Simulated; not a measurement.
# Sn2O8Ca4, a composed functional: a self-consistent calculation at fixed positions

Program: an electronic-structure code (development build), plane waves with its own PAW datasets. The cell is strained, with displaced atoms. It was generated, and needn't be a real material.

## Input

Lengths are in Å, energies in eV and positions fractional. Keys for the starting density, mixing and convergence are left out.

```yaml
crystal:
  lattice:
    - [5.761469, -0.019899, 0.022245]
    - [-0.033553, 9.626956, -0.100261]
    - [0.012628, -0.033757, 3.270167]
  atoms:
    - { symbol: Sn, position: [0.982887, 0.00713, 0.03884] }
    - { symbol: Sn, position: [0.494718, 0.491883, 0.017508] }
    - { symbol: O, position: [0.378214, 0.314717, 0.047972] }
    - { symbol: O, position: [0.653318, 0.696677, 0.964689] }
    - { symbol: O, position: [0.899196, 0.175773, 0.023634] }
    - { symbol: O, position: [0.152075, 0.80063, 0.007482] }
    - { symbol: Ca, position: [0.076256, 0.309865, 0.528727] }
    - { symbol: Ca, position: [0.955891, 0.683786, 0.525466] }
    - { symbol: Ca, position: [0.547681, 0.188991, 0.47772] }
    - { symbol: Ca, position: [0.401927, 0.817525, 0.600424] }
    - { symbol: O, position: [0.209161, 0.052472, 0.520274] }
    - { symbol: O, position: [0.781397, 0.967124, 0.518363] }
    - { symbol: O, position: [0.749797, 0.437895, 0.522289] }
    - { symbol: O, position: [0.275949, 0.536439, 0.43248] }
kpoints:
  mp_grid: { grid: [3, 2, 6], shift: [0.5, 0.0, 0.0] }
magnetization:
  spin_polarized: false
scf:
  occupations: { method: fermi_dirac }
  lower_state_search: "off"
hamiltonian:
  pseudopotentials: { kind: paw }
  xc: { exchange: { pbe: 0.85, rpw86: 0.15 }, correlation: pbesol }
basis:
  ecutwfc: 420
```

## Result

- Free energy: -23941.9496 eV per cell, -1710.1393 eV per atom (its zero depends on the PAW datasets)
- Energy extrapolated to zero smearing: -23941.9496 eV per cell
- Valence electrons: 116
- k-points at the start of the run: 20
- Spin: not polarised

Electrons near each atom are the smooth valence density's integral over a sphere (radii in Å: Sn 1.40, O 0.95, Ca 1.40). The spheres may overlap, only waves up to 11 Å⁻¹ are summed, and the values aren't ionic charges.

| Atom | Electrons |
|---|---|
| Sn 1 | 13.42 |
| Sn 2 | 12.95 |
| O 3 | 5.88 |
| O 4 | 5.66 |
| O 5 | 5.96 |
| O 6 | 5.78 |
| Ca 7 | 8.73 |
| Ca 8 | 8.71 |
| Ca 9 | 8.70 |
| Ca 10 | 8.91 |
| O 11 | 5.73 |
| O 12 | 5.75 |
| O 13 | 5.64 |
| O 14 | 5.77 |

Long-wave Fourier components of the smooth valence density, as the integral over the cell of the density times exp(-iG·r), in electrons:

| h k l | d, Å | Re | Im |
|---|---|---|---|
| 0 1 0 | 9.625 | 0.52 | -2.60 |
| 1 0 0 | 5.761 | 2.76 | -3.31 |
| 1 -1 0 | 4.958 | 19.0 | 0.64 |
| 1 1 0 | 4.929 | 20.7 | 2.24 |
| 0 2 0 | 4.813 | 2.50 | -0.16 |
| 1 -2 0 | 3.706 | -6.35 | 7.96 |
| 1 2 0 | 3.681 | 7.71 | -1.34 |
| 0 0 1 | 3.270 | -5.96 | 0.31 |
| 0 3 0 | 3.208 | 0.78 | -6.50 |
| 0 1 -1 | 3.115 | 5.69 | 0.73 |
| 0 1 1 | 3.076 | -5.88 | 3.64 |
| 2 0 0 | 2.881 | 11.3 | 3.97 |
| 1 0 1 | 2.853 | -3.50 | 0.71 |
| 1 0 -1 | 2.834 | -0.66 | 2.58 |

This state isn't known to be the ground state.
